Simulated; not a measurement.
# Ru3LuSi2, PBEsol: a self-consistent calculation at fixed positions

Program: an electronic-structure code (development build), plane waves with its own PAW datasets. The cell is a known structure type with other elements put in, at an estimated volume. It was generated, and needn't be a real material.

## Input

Lengths are in Å, energies in eV and positions fractional. Keys for the starting density, mixing and convergence are left out.

```yaml
crystal:
  lattice:
    - [2.8883869, 5.00283113, 0.0]
    - [-2.8883869, 5.00283113, 0.0]
    - [0.0, 0.0, 3.2033002]
  atoms:
    - { symbol: Ru, position: [0.5, 0.5, 0.5] }
    - { symbol: Ru, position: [0.5, 0.0, 0.5] }
    - { symbol: Ru, position: [0.0, 0.5, 0.5] }
    - { symbol: Lu, position: [0.0, 0.0, 0.0] }
    - { symbol: Si, position: [0.3333, 0.3334, 0.0] }
    - { symbol: Si, position: [0.6666, 0.6667, 0.0] }
kpoints:
  mp_grid: { grid: [4, 4, 6], shift: [0.0, 0.0, 0.5] }
magnetization:
  spin_polarized: false
scf:
  occupations: { method: methfessel_paxton, width: 0.0789 }
  lower_state_search: "off"
hamiltonian:
  pseudopotentials: { kind: paw }
  xc: pbesol
basis:
  ecutwfc: 420
```

## Result

- Free energy: -33307.2980 eV per cell, -5551.2163 eV per atom (its zero depends on the PAW datasets)
- Energy extrapolated to zero smearing: -33307.2973 eV per cell
- Valence electrons: 81
- k-points at the start of the run: 21
- Spin: not polarised

Electrons near each atom are the smooth valence density's integral over a sphere (radii in Å: Ru 1.40, Lu 1.40, Si 1.40). The spheres may overlap, only waves up to 11 Å⁻¹ are summed, and the values aren't ionic charges.

| Atom | Electrons |
|---|---|
| Ru 1 | 15.61 |
| Ru 2 | 15.61 |
| Ru 3 | 15.61 |
| Lu 4 | 22.75 |
| Si 5 | 4.53 |
| Si 6 | 4.53 |

Long-wave Fourier components of the smooth valence density, as the integral over the cell of the density times exp(-iG·r), in electrons:

| h k l | d, Å | Re | Im |
|---|---|---|---|
| 0 1 0 | 5.003 | 5.54 | 0.00 |
| 1 0 0 | 5.003 | 5.54 | 0.00 |
| 1 1 0 | 5.003 | 5.54 | 0.00 |
| 0 0 1 | 3.203 | -10.5 | 0.00 |
| 1 -1 0 | 2.888 | 9.20 | 0.00 |
| 1 2 0 | 2.888 | 9.20 | 0.00 |
| 2 1 0 | 2.888 | 9.20 | 0.00 |
| 0 1 1 | 2.698 | 24.0 | 0.00 |
| 0 1 -1 | 2.698 | 24.0 | 0.00 |
| 1 0 1 | 2.698 | 24.0 | 0.00 |
| 1 0 -1 | 2.698 | 24.0 | 0.00 |
| 1 1 1 | 2.698 | 24.0 | 0.00 |
| 1 1 -1 | 2.698 | 24.0 | 0.00 |
| 0 2 0 | 2.501 | 38.4 | 0.00 |

This state isn't known to be the ground state.
